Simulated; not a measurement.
# F4Be4In2, PBE: a self-consistent calculation at fixed positions

Program: an electronic-structure code (development build), plane waves with its own PAW datasets. The cell is a known structure type with other elements put in, then strained and with its atoms displaced. It was generated, and needn't be a real material.

## Input

Lengths are in Å, energies in eV and positions fractional. Keys for the starting density, mixing and convergence are left out.

```yaml
crystal:
  lattice:
    - [-0.039748, 4.81575, -0.002604]
    - [4.185713, -2.44241, 0.006883]
    - [1.552048, -0.009456, -6.453944]
  atoms:
    - { symbol: F, position: [0.472113, 0.696597, 0.640344] }
    - { symbol: F, position: [0.800134, 0.320096, 0.857606] }
    - { symbol: F, position: [0.446135, 0.269339, 0.374045] }
    - { symbol: F, position: [0.238452, 0.703767, 0.123511] }
    - { symbol: Be, position: [0.307889, 0.281462, 0.995435] }
    - { symbol: Be, position: [0.046204, 0.738445, 0.457823] }
    - { symbol: Be, position: [0.733228, 0.756996, 0.998318] }
    - { symbol: Be, position: [0.024437, 0.317648, 0.472594] }
    - { symbol: In, position: [0.141275, 0.020501, 0.768907] }
    - { symbol: In, position: [0.838894, 0.981162, 0.233553] }
kpoints:
  mp_grid: { grid: [5, 5, 3], shift: [0.0, 0.0, 0.0] }
magnetization:
  spin_polarized: false
scf:
  occupations: { method: fermi_dirac }
  lower_state_search: "off"
hamiltonian:
  pseudopotentials: { kind: paw }
  xc: pbe
basis:
  ecutwfc: 420
```

## Result

- Free energy: -14789.0898 eV per cell, -1478.9090 eV per atom (its zero depends on the PAW datasets)
- Energy extrapolated to zero smearing: -14789.0514 eV per cell
- Valence electrons: 62
- k-points at the start of the run: 38
- Spin: not polarised

Electrons near each atom are the smooth valence density's integral over a sphere (radii in Å: F 0.96, Be 1.31, In 1.40). The spheres may overlap, only waves up to 11 Å⁻¹ are summed, and the values aren't ionic charges.

| Atom | Electrons |
|---|---|
| F 1 | 6.59 |
| F 2 | 6.60 |
| F 3 | 6.62 |
| F 4 | 6.61 |
| Be 5 | 1.90 |
| Be 6 | 1.69 |
| Be 7 | 2.23 |
| Be 8 | 1.70 |
| In 9 | 11.65 |
| In 10 | 11.74 |

Long-wave Fourier components of the smooth valence density, as its integral over the cell times exp(-iG·r), in electrons:

| h k l | d, Å | Re | Im |
|---|---|---|---|
| 0 0 1 | 6.456 | 2.58 | 0.35 |
| 1 -1 0 | 4.170 | 5.76 | 2.01 |
| 1 0 0 | 4.110 | 2.92 | -2.87 |
| 0 1 0 | 4.051 | 10.5 | 0.07 |
| 0 1 1 | 3.859 | 3.23 | -0.49 |
| 1 -1 -1 | 3.709 | -12.6 | 1.09 |
| 1 0 1 | 3.670 | 13.2 | 2.73 |
| 1 -1 1 | 3.327 | -1.62 | -0.37 |
| 1 0 -1 | 3.294 | 4.05 | 0.48 |
| 0 0 2 | 3.228 | -15.3 | 0.80 |
| 0 1 -1 | 3.120 | -0.69 | 2.82 |
| 0 1 2 | 2.871 | 7.25 | 0.85 |
| 1 -1 -2 | 2.713 | -21.3 | -3.07 |
| 1 0 2 | 2.699 | -13.0 | 0.42 |

This state isn't known to be the ground state.
